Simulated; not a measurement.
# Ir4F24Ba4, r2SCAN: a self-consistent calculation at fixed positions

Program: an electronic-structure code (development build), plane waves with its own PAW datasets. The cell is disordered. It was generated, and needn't be a real material.

## Input

Lengths are in Å, energies in eV and positions fractional. Keys for the starting density, mixing and convergence are left out.

```yaml
crystal:
  lattice:
    - [7.847343, -0.298398, -0.728336]
    - [0.151221, 7.605361, 0.152542]
    - [-0.373612, -0.696558, 8.200585]
  atoms:
    - { symbol: Ir, position: [0.349532, 0.209229, 0.956041] }
    - { symbol: Ir, position: [0.473632, 0.933364, 0.179997] }
    - { symbol: Ir, position: [0.253424, 0.503913, 0.154621] }
    - { symbol: Ir, position: [0.91432, 0.788369, 0.778929] }
    - { symbol: F, position: [0.291031, 0.596322, 0.427515] }
    - { symbol: F, position: [0.230687, 0.478882, 0.59474] }
    - { symbol: F, position: [0.621849, 0.026013, 0.904386] }
    - { symbol: F, position: [0.859327, 0.3496, 0.805055] }
    - { symbol: F, position: [0.034034, 0.477993, 0.923051] }
    - { symbol: F, position: [0.846828, 0.092951, 0.771266] }
    - { symbol: F, position: [0.536698, 0.529293, 0.610728] }
    - { symbol: F, position: [0.742906, 0.005229, 0.098953] }
    - { symbol: F, position: [0.783326, 0.20957, 0.951956] }
    - { symbol: F, position: [0.049204, 0.19931, 0.856098] }
    - { symbol: F, position: [0.62766, 0.205549, 0.110707] }
    - { symbol: F, position: [0.11902, 0.994672, 0.94352] }
    - { symbol: F, position: [0.569732, 0.864786, 0.455974] }
    - { symbol: F, position: [0.034777, 0.445092, 0.693896] }
    - { symbol: F, position: [0.514456, 0.511403, 0.342723] }
    - { symbol: F, position: [0.160456, 0.681271, 0.939058] }
    - { symbol: F, position: [0.620532, 0.085786, 0.698178] }
    - { symbol: F, position: [0.314496, 0.260721, 0.613776] }
    - { symbol: F, position: [0.30292, 0.490121, 0.814534] }
    - { symbol: F, position: [0.303395, 0.35943, 0.41461] }
    - { symbol: F, position: [0.032589, 0.584357, 0.522508] }
    - { symbol: F, position: [0.070943, 0.432951, 0.352365] }
    - { symbol: F, position: [0.831904, 0.604831, 0.334763] }
    - { symbol: F, position: [0.516667, 0.288521, 0.748141] }
    - { symbol: Ba, position: [0.773378, 0.261723, 0.453683] }
    - { symbol: Ba, position: [0.056989, 0.889487, 0.26592] }
    - { symbol: Ba, position: [0.336895, 0.841406, 0.700271] }
    - { symbol: Ba, position: [0.647839, 0.560486, 0.003446] }
kpoints:
  mp_grid: { grid: [3, 3, 3], shift: [0.5, 0.0, 0.0] }
magnetization:
  spin_polarized: false
scf:
  occupations: { method: fermi_dirac }
  lower_state_search: "off"
hamiltonian:
  pseudopotentials: { kind: paw }
  xc: r2scan
basis:
  ecutwfc: 500
```

## Result

- Free energy: -91022.8478 eV per cell, -2844.4640 eV per atom (its zero depends on the PAW datasets)
- Energy extrapolated to zero smearing: -91022.2551 eV per cell
- Valence electrons: 276
- k-points at the start of the run: 14
- Spin: not polarised

Electrons near each atom are the smooth valence density's integral over a sphere (radii in Å: Ir 1.40, F 0.96, Ba 1.40). The spheres may overlap, only waves up to 11 Å⁻¹ are summed, and the values aren't ionic charges.

| Atom | Electrons |
|---|---|
| Ir 1 | 15.28 |
| Ir 2 | 15.35 |
| Ir 3 | 15.25 |
| Ir 4 | 15.26 |
| F 5 | 6.65 |
| F 6 | 6.54 |
| F 7 | 6.61 |
| F 8 | 6.58 |
| F 9 | 6.59 |
| F 10 | 6.59 |
| F 11 | 6.57 |
| F 12 | 6.67 |
| F 13 | 6.57 |
| F 14 | 6.57 |
| F 15 | 6.66 |
| F 16 | 6.63 |
| F 17 | 6.59 |
| F 18 | 6.56 |
| F 19 | 6.58 |
| F 20 | 6.65 |
| F 21 | 6.59 |
| F 22 | 6.55 |
| F 23 | 6.62 |
| F 24 | 6.56 |
| F 25 | 6.56 |
| F 26 | 6.62 |
| F 27 | 6.64 |
| F 28 | 6.56 |
| Ba 29 | 7.23 |
| Ba 30 | 7.25 |
| Ba 31 | 7.27 |
| Ba 32 | 7.27 |

Long-wave Fourier components of the smooth valence density, as its integral over the cell times exp(-iG·r), in electrons:

| h k l | d, Å | Re | Im |
|---|---|---|---|
| 0 0 1 | 8.145 | 24.8 | 27.8 |
| 1 0 0 | 7.812 | -7.25 | -19.5 |
| 0 1 0 | 7.589 | -25.8 | -21.0 |
| 1 0 -1 | 6.063 | 9.77 | -17.7 |
| 0 1 -1 | 5.753 | 14.4 | -20.7 |
| 1 -1 0 | 5.524 | -23.5 | 25.9 |
| 0 1 1 | 5.371 | 54.4 | -10.7 |
| 1 1 0 | 5.366 | -16.6 | 54.1 |
| 1 0 1 | 5.292 | -4.74 | 26.8 |
| 1 1 -1 | 4.805 | 13.9 | 1.28 |
| 1 -1 -1 | 4.672 | -14.7 | -13.6 |
| 1 -1 1 | 4.478 | 2.05 | -5.03 |
| 1 1 1 | 4.215 | -7.00 | 8.76 |
| 0 0 2 | 4.073 | -7.40 | 19.8 |

This state isn't known to be the ground state.
